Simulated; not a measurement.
# Ba3In2Br2O5, LDA: a self-consistent calculation at fixed positions

Program: an electronic-structure code (development build), plane waves with its own PAW datasets. The cell is a known structure type with other elements put in, at an estimated volume, with no exact symmetry. It was generated, and needn't be a real material.

## Input

Lengths are in Å, energies in eV and positions fractional. Keys for the starting density, mixing and convergence are left out.

```yaml
crystal:
  lattice:
    - [0.08419919, 4.2170561, 0.01502269]
    - [4.24019529, 0.08419919, 0.04925582]
    - [2.01253364, 2.10498182, -12.74355672]
  atoms:
    - { symbol: Ba, position: [0.520778, 0.487124, 0.001354] }
    - { symbol: Ba, position: [0.345955, 0.331756, 0.314355] }
    - { symbol: Ba, position: [0.670097, 0.674469, 0.690313] }
    - { symbol: In, position: [0.082962, 0.092468, 0.841884] }
    - { symbol: In, position: [0.91998, 0.93333, 0.154706] }
    - { symbol: Br, position: [0.19846, 0.189692, 0.590364] }
    - { symbol: Br, position: [0.793366, 0.787102, 0.410091] }
    - { symbol: O, position: [0.591658, 0.08867, 0.825814] }
    - { symbol: O, position: [0.10425, 0.583161, 0.822163] }
    - { symbol: O, position: [0.442972, 0.915478, 0.179361] }
    - { symbol: O, position: [0.911579, 0.417145, 0.180189] }
    - { symbol: O, position: [0.002524, 0.99023, 0.000659] }
kpoints:
  mp_grid: { grid: [4, 4, 2], shift: [0.5, 0.5, 0.5] }
magnetization:
  spin_polarized: true
scf:
  occupations: { method: fermi_dirac, width: 0.0149 }
hamiltonian:
  pseudopotentials: { kind: paw }
  xc: lda
basis:
  ecutwfc: 420
```

## Result

- Free energy: -36430.7135 eV per cell, -3035.8928 eV per atom (its zero depends on the PAW datasets)
- Energy extrapolated to zero smearing: -36430.7135 eV per cell
- Valence electrons: 100
- k-points at the start of the run: 16
- Spin: collinear, with every site's spin moment under 0.01 μB

Electrons near each atom are the smooth valence density's integral over a sphere (radii in Å: Ba 1.40, In 1.40, Br 1.40, O 0.95). The spheres may overlap, only waves up to 11 Å⁻¹ are summed, and the values aren't ionic charges.

| Atom | Electrons |
|---|---|
| Ba 1 | 7.32 |
| Ba 2 | 7.41 |
| Ba 3 | 7.42 |
| In 4 | 11.84 |
| In 5 | 11.94 |
| Br 6 | 6.13 |
| Br 7 | 6.13 |
| O 8 | 5.63 |
| O 9 | 5.63 |
| O 10 | 5.65 |
| O 11 | 5.62 |
| O 12 | 5.70 |

Long-wave Fourier components of the smooth valence density, as its integral over the cell times exp(-iG·r), in electrons:

| h k l | d, Å | Re | Im |
|---|---|---|---|
| 0 0 1 | 12.773 | 21.2 | 0.02 |
| 0 0 2 | 6.386 | -15.3 | 0.28 |
| 0 0 3 | 4.258 | -17.1 | -0.53 |
| 0 1 0 | 4.195 | 13.6 | -1.25 |
| 0 1 1 | 4.164 | 12.0 | -1.05 |
| 1 0 0 | 4.163 | 12.4 | 1.44 |
| 1 0 1 | 4.154 | 13.3 | 1.68 |
| 0 1 -1 | 3.829 | 5.32 | -0.77 |
| 1 0 -1 | 3.787 | 3.59 | 0.04 |
| 1 0 2 | 3.768 | 6.96 | -0.50 |
| 0 1 2 | 3.759 | 6.04 | -0.99 |
| 0 1 -2 | 3.299 | -7.23 | 1.70 |
| 1 0 -2 | 3.261 | -7.49 | 0.71 |
| 1 0 3 | 3.241 | -5.68 | -0.37 |

This state isn't known to be the ground state.
